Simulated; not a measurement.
# Cd2Bi4S8, BLYP: a self-consistent calculation at fixed positions

Program: an electronic-structure code (development build), plane waves with its own PAW datasets. The cell is a known structure type with other elements put in, then strained and with its atoms displaced. It was generated, and needn't be a real material.

## Input

Lengths are in Å, energies in eV and positions fractional. Keys for the starting density, mixing and convergence are left out.

```yaml
crystal:
  lattice:
    - [-0.099466, 5.56994, 5.803097]
    - [5.315016, 0.042324, 5.661307]
    - [5.529352, 5.642486, -0.172012]
  atoms:
    - { symbol: Cd, position: [0.008289, 0.990642, 0.994641] }
    - { symbol: Cd, position: [0.230991, 0.286326, 0.254817] }
    - { symbol: Bi, position: [0.620751, 0.655243, 0.619751] }
    - { symbol: Bi, position: [0.139447, 0.634428, 0.592314] }
    - { symbol: Bi, position: [0.612772, 0.63588, 0.119835] }
    - { symbol: Bi, position: [0.630296, 0.120067, 0.632407] }
    - { symbol: S, position: [0.384653, 0.366696, 0.384804] }
    - { symbol: S, position: [0.406188, 0.863506, 0.888126] }
    - { symbol: S, position: [0.366955, 0.386293, 0.857097] }
    - { symbol: S, position: [0.851381, 0.408778, 0.888391] }
    - { symbol: S, position: [0.843175, 0.362308, 0.402367] }
    - { symbol: S, position: [0.872376, 0.866477, 0.852202] }
    - { symbol: S, position: [0.392579, 0.82359, 0.386258] }
    - { symbol: S, position: [0.87984, 0.856299, 0.399401] }
kpoints:
  mp_grid: { grid: [3, 3, 3], shift: [0.5, 0.5, 0.0] }
magnetization:
  spin_polarized: false
scf:
  occupations: { method: fermi_dirac, width: 0.0903 }
  lower_state_search: "off"
hamiltonian:
  pseudopotentials: { kind: paw }
  xc: blyp
basis:
  ecutwfc: 420
```

## Result

- Free energy: -73496.5570 eV per cell, -5249.7541 eV per atom (its zero depends on the PAW datasets)
- Energy extrapolated to zero smearing: -73496.5563 eV per cell
- Valence electrons: 148
- k-points at the start of the run: 14
- Spin: not polarised

Electrons near each atom are the smooth valence density's integral over a sphere (radii in Å: Cd 1.40, Bi 1.40, S 1.32). The spheres may overlap, only waves up to 11 Å⁻¹ are summed, and the values aren't ionic charges.

| Atom | Electrons |
|---|---|
| Cd 1 | 18.61 |
| Cd 2 | 18.69 |
| Bi 3 | 12.74 |
| Bi 4 | 12.82 |
| Bi 5 | 12.88 |
| Bi 6 | 12.80 |
| S 7 | 5.45 |
| S 8 | 5.48 |
| S 9 | 5.31 |
| S 10 | 5.38 |
| S 11 | 5.35 |
| S 12 | 5.39 |
| S 13 | 5.47 |
| S 14 | 5.42 |

Long-wave Fourier components of the smooth valence density, as its integral over the cell times exp(-iG·r), in electrons:

| h k l | d, Å | Re | Im |
|---|---|---|---|
| 0 0 1 | 6.665 | -3.55 | 0.94 |
| 1 0 0 | 6.548 | -1.48 | -0.04 |
| 1 1 1 | 6.402 | 0.45 | -4.58 |
| 0 1 0 | 6.333 | -3.37 | 6.44 |
| 1 1 0 | 5.811 | 0.93 | 2.35 |
| 1 0 1 | 5.584 | -3.75 | -1.76 |
| 0 1 1 | 5.465 | 0.39 | 6.47 |
| 1 0 -1 | 4.096 | 31.9 | 2.61 |
| 0 1 -1 | 4.035 | 30.8 | -7.00 |
| 2 1 1 | 4.018 | 31.8 | 1.53 |
| 1 1 2 | 3.946 | 30.6 | -2.34 |
| 1 2 1 | 3.875 | 30.8 | -1.89 |
| 1 -1 0 | 3.866 | 30.1 | 8.14 |
| 1 1 -1 | 3.539 | 24.6 | -28.3 |

This state isn't known to be the ground state.
